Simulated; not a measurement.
# Be4C2, r2SCAN: a self-consistent calculation at fixed positions

Program: an electronic-structure code (development build), plane waves with its own PAW datasets. The cell is a known structure type with other elements put in, at an estimated volume, with no exact symmetry. It was generated, and needn't be a real material.

## Input

Lengths are in Å, energies in eV and positions fractional. Keys for the starting density, mixing and convergence are left out.

```yaml
crystal:
  lattice:
    - [-4.40167048, 2.11829544, 2.12105755]
    - [2.21739373, 0.0099731, 2.14420144]
    - [2.24376665, 2.22055707, -0.01639881]
  atoms:
    - { symbol: Be, position: [0.133562, 0.401299, 0.373968] }
    - { symbol: Be, position: [0.622244, 0.896827, 0.852509] }
    - { symbol: Be, position: [0.374382, 0.124047, 0.106799] }
    - { symbol: Be, position: [0.862452, 0.61318, 0.650076] }
    - { symbol: C, position: [0.997538, 0.011365, 0.990637] }
    - { symbol: C, position: [0.511165, 0.532413, 0.486669] }
kpoints:
  mp_grid: { grid: [4, 7, 7], shift: [0.0, 0.0, 0.0] }
magnetization:
  spin_polarized: false
scf:
  occupations: { method: fermi_dirac }
  lower_state_search: "off"
hamiltonian:
  pseudopotentials: { kind: paw }
  xc: r2scan
basis:
  ecutwfc: 500
```

## Result

- Free energy: -878.1302 eV per cell, -146.3550 eV per atom (its zero depends on the PAW datasets)
- Energy extrapolated to zero smearing: -878.1302 eV per cell
- Valence electrons: 16
- k-points at the start of the run: 99
- Spin: not polarised

Electrons near each atom are the smooth valence density's integral over a sphere (radii in Å: Be 1.31, C 1.06). The spheres may overlap, only waves up to 11 Å⁻¹ are summed, and the values aren't ionic charges.

| Atom | Electrons |
|---|---|
| Be 1 | 2.96 |
| Be 2 | 3.13 |
| Be 3 | 3.01 |
| Be 4 | 3.16 |
| C 5 | 4.14 |
| C 6 | 4.21 |

Long-wave Fourier components of the smooth valence density, as the integral over the cell of the density times exp(-iG·r), in electrons:

| h k l | d, Å | Re | Im |
|---|---|---|---|
| 1 0 0 | 4.968 | -0.10 | 0.30 |
| 1 -1 -1 | 2.676 | -0.06 | -0.19 |
| 0 0 1 | 2.671 | 0.03 | 0.10 |
| 0 1 0 | 2.604 | 0.01 | 0.28 |
| 1 0 -1 | 2.554 | 4.30 | -0.41 |
| 0 1 1 | 2.528 | 4.18 | -0.28 |
| 1 -1 0 | 2.515 | 3.94 | 0.45 |
| 2 0 0 | 2.484 | 3.85 | -0.24 |
| 2 -1 -1 | 2.215 | 2.44 | -0.02 |
| 1 0 1 | 2.192 | 2.40 | 0.11 |
| 1 1 0 | 2.142 | 2.27 | -0.49 |
| 2 0 -1 | 2.011 | 0.05 | 0.31 |
| 2 -1 0 | 2.001 | -0.02 | 0.04 |
| 1 1 1 | 1.983 | -0.01 | 0.23 |

This state isn't known to be the ground state.
